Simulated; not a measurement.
# SrTl, r2SCAN: a self-consistent calculation at fixed positions

Program: an electronic-structure code (development build), plane waves with its own PAW datasets. The cell is a known structure type with other elements put in, then strained and with its atoms displaced. It was generated, and needn't be a real material.

## Input

Lengths are in Å, energies in eV and positions fractional. Keys for the starting density, mixing and convergence are left out.

```yaml
crystal:
  lattice:
    - [3.876818, 0.054209, 0.007014]
    - [0.054209, 3.969319, 0.028673]
    - [0.007014, 0.028673, 4.020158]
  atoms:
    - { symbol: Sr, position: [0.970965, 0.966945, 0.990663] }
    - { symbol: Tl, position: [0.435098, 0.358596, 0.524874] }
kpoints:
  mp_grid: { grid: [5, 5, 5], shift: [0.0, 0.5, 0.5] }
magnetization:
  spin_polarized: false
scf:
  occupations: { method: fermi_dirac }
  lower_state_search: "off"
hamiltonian:
  pseudopotentials: { kind: paw }
  xc: r2scan
basis:
  ecutwfc: 500
```

## Result

- Free energy: -15014.4386 eV per cell, -7507.2193 eV per atom (its zero depends on the PAW datasets)
- Energy extrapolated to zero smearing: -15014.4281 eV per cell
- Valence electrons: 23
- k-points at the start of the run: 63
- Spin: not polarised

Electrons near each atom are the smooth valence density's integral over a sphere (radii in Å: Sr 1.40, Tl 1.40). The spheres may overlap, only waves up to 11 Å⁻¹ are summed, and the values aren't ionic charges.

| Atom | Electrons |
|---|---|
| Sr 1 | 8.08 |
| Tl 2 | 11.40 |

Long-wave Fourier components of the smooth valence density, as its integral over the cell times exp(-iG·r), in electrons:

| h k l | d, Å | Re | Im |
|---|---|---|---|
| 0 0 1 | 4.020 | -2.77 | 1.77 |
| 0 1 0 | 3.968 | 0.31 | -5.68 |
| 1 0 0 | 3.876 | -2.24 | -2.42 |
| 0 1 1 | 2.844 | 8.94 | 5.45 |
| 1 1 0 | 2.812 | 5.63 | 7.79 |
| 0 1 -1 | 2.804 | 7.33 | 6.13 |
| 1 0 1 | 2.795 | 10.2 | 2.57 |
| 1 0 -1 | 2.786 | 9.48 | 3.90 |
| 1 -1 0 | 2.735 | 9.56 | -2.97 |
| 1 1 1 | 2.318 | 0.94 | -2.97 |
| 1 1 -1 | 2.291 | 2.50 | -3.66 |
| 1 -1 -1 | 2.269 | -1.29 | 1.23 |
| 1 -1 1 | 2.253 | -0.59 | 2.86 |
| 0 0 2 | 2.010 | 5.96 | -0.91 |

This state isn't known to be the ground state.
